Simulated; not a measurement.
# H2S, a composed functional: a self-consistent calculation at fixed positions

Program: an electronic-structure code (development build), plane waves with its own PAW datasets. The cell matches entry 1539474 of the Crystallography Open Database, at 1.056 times its volume per atom.

## Input

Lengths are in Å, energies in eV and positions fractional. Keys for the starting density, mixing and convergence are left out.

```yaml
crystal:
  lattice:
    - [0.0, 2.908484, 2.908484]
    - [2.908484, 0.0, 2.908484]
    - [2.908484, 2.908484, 0.0]
  atoms:
    - { symbol: H, position: [0.25, 0.25, 0.25] }
    - { symbol: H, position: [0.75, 0.75, 0.75] }
    - { symbol: S, position: [0.0, 0.0, 0.0] }
kpoints:
  mp_grid: { grid: [5, 5, 5], shift: [0.0, 0.0, 0.0] }
magnetization:
  spin_polarized: false
scf:
  occupations: { method: gaussian, width: 0.0101 }
  lower_state_search: "off"
hamiltonian:
  pseudopotentials: { kind: paw }
  xc: { exchange: slater, correlation: pbe }
basis:
  ecutwfc: 420
```

## Result

- Free energy: -878.5135 eV per cell, -292.8378 eV per atom (its zero depends on the PAW datasets)
- Energy extrapolated to zero smearing: -878.5130 eV per cell
- Valence electrons: 8
- k-points at the start of the run: 10
- Spin: not polarised

Electrons near each atom are the smooth valence density's integral over a sphere (radii in Å: H 0.66, S 1.32). The spheres may overlap, only waves up to 11 Å⁻¹ are summed, and the values aren't ionic charges.

| Atom | Electrons |
|---|---|
| H 1 | 0.33 |
| H 2 | 0.33 |
| S 3 | 4.76 |

Long-wave Fourier components of the smooth valence density, as its integral over the cell times exp(-iG·r), in electrons:

| h k l | d, Å | Re | Im |
|---|---|---|---|
| 0 0 1 | 3.358 | 2.93 | 0.00 |
| 0 1 0 | 3.358 | 2.93 | 0.00 |
| 1 0 0 | 3.358 | 2.93 | 0.00 |
| 1 1 1 | 3.358 | 2.93 | 0.00 |
| 0 1 1 | 2.909 | 1.44 | 0.00 |
| 1 0 1 | 2.909 | 1.44 | 0.00 |
| 1 1 0 | 2.909 | 1.44 | 0.00 |
| 0 1 -1 | 2.057 | 1.32 | 0.00 |
| 1 0 -1 | 2.057 | 1.32 | 0.00 |
| 1 1 2 | 2.057 | 1.32 | 0.00 |
| 1 2 1 | 2.057 | 1.32 | 0.00 |
| 1 -1 0 | 2.057 | 1.32 | 0.00 |
| 2 1 1 | 2.057 | 1.32 | 0.00 |
| 0 1 2 | 1.754 | 0.34 | 0.00 |

This state isn't known to be the ground state.
